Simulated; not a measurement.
# SrFe2As2, PBE0: a self-consistent calculation at fixed positions

Program: an electronic-structure code (development build), plane waves with its own PAW datasets. The cell matches entry 9016374 of the Crystallography Open Database, at 1.040 times its volume per atom.

## Input

Lengths are in Å, energies in eV and positions fractional. Keys for the starting density, mixing and convergence are left out.

```yaml
crystal:
  lattice:
    - [0.0, 3.97562, 0.0]
    - [3.97562, 0.0, 0.0]
    - [1.98781, 1.98781, -6.263048]
  atoms:
    - { symbol: Sr, position: [0.0, 0.0, 0.0] }
    - { symbol: Fe, position: [0.25, 0.75, 0.5] }
    - { symbol: Fe, position: [0.75, 0.25, 0.5] }
    - { symbol: As, position: [0.36, 0.36, 0.28] }
    - { symbol: As, position: [0.64, 0.64, 0.72] }
kpoints:
  mp_grid: { grid: [3, 3, 2], shift: [0, 0, 0] }
magnetization:
  spin_polarized: false
scf:
  occupations: { method: cold, width: 0.0709 }
hamiltonian:
  pseudopotentials: { kind: paw }
  xc: pbe0
basis:
  ecutwfc: 420
```

## Result

The hybrid ran on the mesh above. Its free energy and density were then corrected to a 5×5×3 mesh, by adding the change that a PBE run showed between the two meshes.

- Free energy: -22218.4622 eV per cell, -4443.6924 eV per atom (its zero depends on the PAW datasets)
- Valence electrons: 72
- k-points at the start of the run: 8
- Spin: not polarised

Electrons near each atom are the smooth valence density's integral over a sphere (radii in Å: Sr 1.40, Fe 1.40, As 1.40). The spheres may overlap, only waves up to 11 Å⁻¹ are summed, and the values aren't ionic charges.

| Atom | Electrons |
|---|---|
| Sr 1 | 8.01 |
| Fe 2 | 15.81 |
| Fe 3 | 15.81 |
| As 4 | 14.27 |
| As 5 | 14.27 |

Long-wave Fourier components of the smooth valence density, as its integral over the cell times exp(-iG·r), in electrons:

| h k l | d, Å | Re | Im |
|---|---|---|---|
| 0 0 1 | 6.263 | -26.6 | 0.00 |
| 0 1 0 | 3.789 | -8.84 | 0.00 |
| 0 1 1 | 3.789 | -8.83 | 0.00 |
| 1 0 0 | 3.789 | -8.84 | 0.00 |
| 1 0 1 | 3.789 | -8.83 | 0.00 |
| 0 0 2 | 3.131 | 8.93 | 0.00 |
| 0 1 2 | 2.879 | 21.4 | 0.00 |
| 0 1 -1 | 2.879 | 21.4 | 0.00 |
| 1 0 2 | 2.879 | 21.4 | 0.00 |
| 1 0 -1 | 2.879 | 21.4 | 0.00 |
| 1 1 1 | 2.811 | 1.53 | 0.00 |
| 1 -1 0 | 2.811 | 1.50 | 0.00 |
| 1 1 0 | 2.565 | 21.2 | 0.00 |
| 1 1 2 | 2.565 | 21.2 | 0.00 |

This state isn't known to be the ground state.
